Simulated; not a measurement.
# Br4O4Au4, PBE: a self-consistent calculation at fixed positions

Program: an electronic-structure code (development build), plane waves with its own PAW datasets. The cell is a known structure type with other elements put in, then strained and with its atoms displaced. It was generated, and needn't be a real material.

## Input

Lengths are in Å, energies in eV and positions fractional. Keys for the starting density, mixing and convergence are left out.

```yaml
crystal:
  lattice:
    - [-0.020265, 0.030518, 5.721269]
    - [4.547965, -4.460903, 2.818822]
    - [4.828187, 4.72086, -2.852192]
  atoms:
    - { symbol: Br, position: [0.77856, 0.167446, 0.176168] }
    - { symbol: Br, position: [0.075065, 0.190505, 0.826741] }
    - { symbol: Br, position: [0.788225, 0.824467, 0.801251] }
    - { symbol: Br, position: [0.431052, 0.847793, 0.170296] }
    - { symbol: O, position: [0.299816, 0.170723, 0.209253] }
    - { symbol: O, position: [0.565207, 0.189723, 0.834283] }
    - { symbol: O, position: [0.219151, 0.800381, 0.813723] }
    - { symbol: O, position: [0.892211, 0.824944, 0.176041] }
    - { symbol: Au, position: [0.428678, 0.17273, 0.532971] }
    - { symbol: Au, position: [0.400507, 0.514779, 0.818829] }
    - { symbol: Au, position: [0.081721, 0.776141, 0.477547] }
    - { symbol: Au, position: [0.111225, 0.475374, 0.225257] }
kpoints:
  mp_grid: { grid: [4, 3, 3], shift: [0.5, 0.5, 0.5] }
magnetization:
  spin_polarized: false
scf:
  occupations: { method: fermi_dirac }
  lower_state_search: "off"
hamiltonian:
  pseudopotentials: { kind: paw }
  xc: pbe
basis:
  ecutwfc: 420
```

## Result

- Free energy: -65980.9603 eV per cell, -5498.4134 eV per atom (its zero depends on the PAW datasets)
- Energy extrapolated to zero smearing: -65980.7392 eV per cell
- Valence electrons: 128
- k-points at the start of the run: 18
- Spin: not polarised

Electrons near each atom are the smooth valence density's integral over a sphere (radii in Å: Br 1.40, O 0.95, Au 1.40). The spheres may overlap, only waves up to 11 Å⁻¹ are summed, and the values aren't ionic charges.

| Atom | Electrons |
|---|---|
| Br 1 | 5.86 |
| Br 2 | 5.87 |
| Br 3 | 5.87 |
| Br 4 | 5.90 |
| O 5 | 5.53 |
| O 6 | 5.50 |
| O 7 | 5.56 |
| O 8 | 5.44 |
| Au 9 | 17.76 |
| Au 10 | 18.09 |
| Au 11 | 17.78 |
| Au 12 | 17.85 |

Long-wave Fourier components of the smooth valence density, as its integral over the cell times exp(-iG·r), in electrons:

| h k l | d, Å | Re | Im |
|---|---|---|---|
| 0 0 1 | 6.755 | -4.88 | -0.24 |
| 0 1 0 | 6.387 | -3.02 | 0.28 |
| 1 0 -1 | 4.899 | -2.74 | 34.8 |
| 1 0 0 | 4.883 | -0.44 | -32.9 |
| 1 1 0 | 4.866 | -4.05 | 41.1 |
| 1 1 -1 | 4.834 | 7.70 | -39.7 |
| 0 1 1 | 4.682 | -10.5 | -1.88 |
| 0 1 -1 | 4.601 | -11.1 | -1.73 |
| 1 0 -2 | 3.425 | -8.42 | 6.21 |
| 1 1 1 | 3.420 | 4.90 | 10.5 |
| 1 0 1 | 3.409 | -2.90 | -14.4 |
| 1 1 -2 | 3.387 | 6.95 | -17.1 |
| 0 0 2 | 3.377 | -17.1 | 5.00 |
| 1 -1 -1 | 3.341 | 3.23 | 13.7 |

This state isn't known to be the ground state.
